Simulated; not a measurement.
# Tl4AsSnS4, r2SCAN: a self-consistent calculation at fixed positions

Program: an electronic-structure code (development build), plane waves with its own PAW datasets. The cell is a crystal's, with a point defect. It was generated, and needn't be a real material.

## Input

Lengths are in Å, energies in eV and positions fractional. Keys for the starting density, mixing and convergence are left out.

```yaml
crystal:
  lattice:
    - [0.011671, 3.985319, -0.022756]
    - [5.438115, -1.976815, 0.016741]
    - [-0.053202, 2.057452, -11.371336]
  atoms:
    - { symbol: Tl, position: [0.976466, 0.785469, 0.82009] }
    - { symbol: Tl, position: [0.088539, 0.324799, 0.197605] }
    - { symbol: Tl, position: [0.914663, 0.234815, 0.615922] }
    - { symbol: Tl, position: [0.15611, 0.72869, 0.403341] }
    - { symbol: As, position: [0.469218, 0.778617, 0.965289] }
    - { symbol: Sn, position: [0.616684, 0.28631, 0.010081] }
    - { symbol: S, position: [0.257718, 0.185833, 0.759455] }
    - { symbol: S, position: [0.814286, 0.796406, 0.267922] }
    - { symbol: S, position: [0.543371, 0.790096, 0.59937] }
    - { symbol: S, position: [0.481861, 0.308345, 0.402698] }
kpoints:
  mp_grid: { grid: [5, 4, 2], shift: [0.5, 0.0, 0.5] }
magnetization:
  spin_polarized: false
scf:
  occupations: { method: fermi_dirac }
  lower_state_search: "off"
hamiltonian:
  pseudopotentials: { kind: paw }
  xc: r2scan
total_charge: 2
basis:
  ecutwfc: 500
```

## Result

- Free energy: -60373.9001 eV per cell, -6037.3900 eV per atom (its zero depends on the PAW datasets)
- Energy extrapolated to zero smearing: -60373.8151 eV per cell
- Valence electrons: 103
- k-points at the start of the run: 20
- Spin: not polarised

Electrons near each atom are the smooth valence density's integral over a sphere (radii in Å: Tl 1.40, As 1.40, Sn 1.40, S 1.32). The spheres may overlap, only waves up to 11 Å⁻¹ are summed, and the values aren't ionic charges.

| Atom | Electrons |
|---|---|
| Tl 1 | 11.42 |
| Tl 2 | 11.14 |
| Tl 3 | 11.18 |
| Tl 4 | 11.13 |
| As 5 | 13.94 |
| Sn 6 | 11.94 |
| S 7 | 5.36 |
| S 8 | 5.14 |
| S 9 | 5.08 |
| S 10 | 5.00 |

Long-wave Fourier components of the smooth valence density, as its integral over the cell times exp(-iG·r), in electrons:

| h k l | d, Å | Re | Im |
|---|---|---|---|
| 0 0 1 | 11.359 | 7.78 | 3.02 |
| 0 0 2 | 5.680 | 6.98 | 6.78 |
| 0 1 0 | 5.444 | -0.37 | 2.96 |
| 0 1 -1 | 4.921 | 4.83 | -8.94 |
| 0 1 1 | 4.897 | -5.04 | 11.6 |
| 0 1 -2 | 3.942 | 26.3 | 2.16 |
| 0 1 2 | 3.918 | -29.0 | 5.08 |
| 0 0 3 | 3.786 | 12.6 | 6.20 |
| 1 0 1 | 3.704 | -20.9 | 4.10 |
| 1 0 0 | 3.694 | 3.23 | -1.42 |
| 1 -1 1 | 3.693 | 2.33 | 0.66 |
| 1 -1 0 | 3.678 | -7.54 | 5.22 |
| 1 0 2 | 3.372 | -17.9 | 1.10 |
| 1 -1 2 | 3.367 | 2.58 | 1.00 |

This state isn't known to be the ground state.
